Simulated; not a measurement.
# Cr2S2O2, a composed functional: a self-consistent calculation at fixed positions

Program: an electronic-structure code (development build), plane waves with its own PAW datasets. The cell is a known structure type with other elements put in, at an estimated volume. It was generated, and needn't be a real material.

## Input

Lengths are in Å, energies in eV and positions fractional. Keys for the starting density, mixing and convergence are left out.

```yaml
crystal:
  lattice:
    - [3.609042, 0.0, 0.0]
    - [0.0, 7.558937, 0.0]
    - [0.0, 0.0, 3.15266]
  atoms:
    - { symbol: Cr, position: [0.25, 0.11568, 0.75], spin: 3.0 }
    - { symbol: Cr, position: [0.75, 0.88432, 0.25], spin: 3.0 }
    - { symbol: S, position: [0.25, 0.33003, 0.25] }
    - { symbol: S, position: [0.75, 0.66997, 0.75] }
    - { symbol: O, position: [0.25, 0.95168, 0.25] }
    - { symbol: O, position: [0.75, 0.04832, 0.75] }
kpoints:
  mp_grid: { grid: [3, 1, 3], shift: [0, 0, 0] }
magnetization:
  spin_polarized: true
scf:
  occupations: { method: cold, width: 0.021 }
hamiltonian:
  pseudopotentials: { kind: paw }
  xc:
    exchange: pbe
    correlation: pbe
    exx: { coeff: 0.102, omega: 0.23 }
basis:
  ecutwfc: 420
```

## Result

The hybrid ran on the mesh above. Its free energy and density were then corrected to a 5×3×6 mesh, by adding the change that a PBE run showed between the two meshes.

- Free energy: -9695.2727 eV per cell, -1615.8788 eV per atom (its zero depends on the PAW datasets)
- Valence electrons: 52
- k-points at the start of the run: 4
- Spin: collinear
- Total spin moment of the cell: about 4.0 μB

Electrons near each atom are the smooth valence density's integral over a sphere (radii in Å: Cr 1.40, S 1.32, O 0.95). The spheres may overlap, only waves up to 11 Å⁻¹ are summed, and the values aren't ionic charges. The spin moments are the program's own, from other spheres that don't overlap.

| Atom | Electrons | Spin moment, μB |
|---|---|---|
| Cr 1 | 14.41 | 1.97 |
| Cr 2 | 14.41 | 1.97 |
| S 3 | 5.29 | -0.34 |
| S 4 | 5.29 | -0.34 |
| O 5 | 5.86 | 0.04 |
| O 6 | 5.86 | 0.04 |

Long-wave Fourier components of the smooth valence density, as its integral over the cell times exp(-iG·r), in electrons:

| h k l | d, Å | Re | Im |
|---|---|---|---|
| 0 1 0 | 7.559 | 25.1 | 0.00 |
| 0 2 0 | 3.780 | 6.67 | 0.00 |
| 1 1 0 | 3.257 | -15.5 | 0.00 |
| 1 -1 0 | 3.257 | 15.5 | 0.00 |
| 0 1 1 | 2.910 | 10.4 | 0.00 |
| 0 1 -1 | 2.910 | -10.4 | 0.00 |
| 1 2 0 | 2.610 | -8.90 | 0.00 |
| 1 -2 0 | 2.610 | 8.90 | 0.00 |
| 0 3 0 | 2.520 | -1.21 | 0.00 |
| 0 2 1 | 2.421 | 22.6 | 0.00 |
| 0 2 -1 | 2.421 | -22.6 | 0.00 |
| 1 0 1 | 2.374 | 5.01 | 0.00 |
| 1 0 -1 | 2.374 | -5.01 | 0.00 |
| 1 1 1 | 2.265 | 5.66 | 0.00 |

This state isn't known to be the ground state.
